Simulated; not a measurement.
# Sb4Al2Hg, a composed functional: a self-consistent calculation at fixed positions

Program: an electronic-structure code (development build), plane waves with its own PAW datasets. The cell is a known structure type with other elements put in, at an estimated volume, with no exact symmetry. It was generated, and needn't be a real material.

## Input

Lengths are in Å, energies in eV and positions fractional. Keys for the starting density, mixing and convergence are left out.

```yaml
crystal:
  lattice:
    - [0.04351083, 5.83756244, 0.01382866]
    - [5.80217581, 0.04351083, 0.04656396]
    - [2.87957694, 2.92768776, -5.43920055]
  atoms:
    - { symbol: Sb, position: [0.3995, 0.385706, 0.738249] }
    - { symbol: Sb, position: [0.564154, 0.136307, 0.263257] }
    - { symbol: Sb, position: [0.870755, 0.866389, 0.734431] }
    - { symbol: Sb, position: [0.151295, 0.621208, 0.257345] }
    - { symbol: Al, position: [0.72693, 0.228512, 0.512987] }
    - { symbol: Al, position: [0.531637, 0.48569, 0.991006] }
    - { symbol: Hg, position: [0.958578, 0.974362, 0.024823] }
kpoints:
  mp_grid: { grid: [4, 4, 4], shift: [0.0, 0.0, 0.0] }
magnetization:
  spin_polarized: false
scf:
  occupations: { method: tetrahedron }
  lower_state_search: "off"
hamiltonian:
  pseudopotentials: { kind: paw }
  xc:
    exchange: { pbe: { weight: 1.0, kappa: 1.08, mu: 0.1406 } }
    correlation: lyp
basis:
  ecutwfc: 420
```

## Result

- Free energy: -40367.1839 eV per cell, -5766.7406 eV per atom (its zero depends on the PAW datasets)
- Valence electrons: 86
- k-points at the start of the run: 36
- Spin: not polarised

Electrons near each atom are the smooth valence density's integral over a sphere (radii in Å: Sb 1.40, Al 1.40, Hg 1.40). The spheres may overlap, only waves up to 11 Å⁻¹ are summed, and the values aren't ionic charges.

| Atom | Electrons |
|---|---|
| Sb 1 | 13.34 |
| Sb 2 | 13.48 |
| Sb 3 | 13.40 |
| Sb 4 | 13.20 |
| Al 5 | 2.56 |
| Al 6 | 2.89 |
| Hg 7 | 18.87 |

Long-wave Fourier components of the smooth valence density, as its integral over the cell times exp(-iG·r), in electrons:

| h k l | d, Å | Re | Im |
|---|---|---|---|
| 0 0 1 | 5.469 | 13.1 | -2.43 |
| 1 0 0 | 5.159 | 8.64 | 2.87 |
| 0 1 0 | 5.159 | 13.2 | 1.05 |
| 1 0 1 | 5.140 | 8.83 | 2.67 |
| 0 1 1 | 5.092 | 12.7 | 1.38 |
| 1 1 1 | 4.146 | 14.6 | 3.81 |
| 1 -1 0 | 4.084 | 16.4 | -2.88 |
| 1 1 0 | 3.327 | 13.6 | 43.4 |
| 1 -1 1 | 3.285 | 13.0 | 36.3 |
| 1 1 2 | 3.281 | 15.9 | -35.9 |
| 1 -1 -1 | 3.260 | 15.1 | -33.1 |
| 0 1 -1 | 3.109 | 12.5 | 4.81 |
| 1 0 -1 | 3.099 | 16.7 | 2.56 |
| 1 0 2 | 3.086 | 16.9 | 1.63 |

This state isn't known to be the ground state.
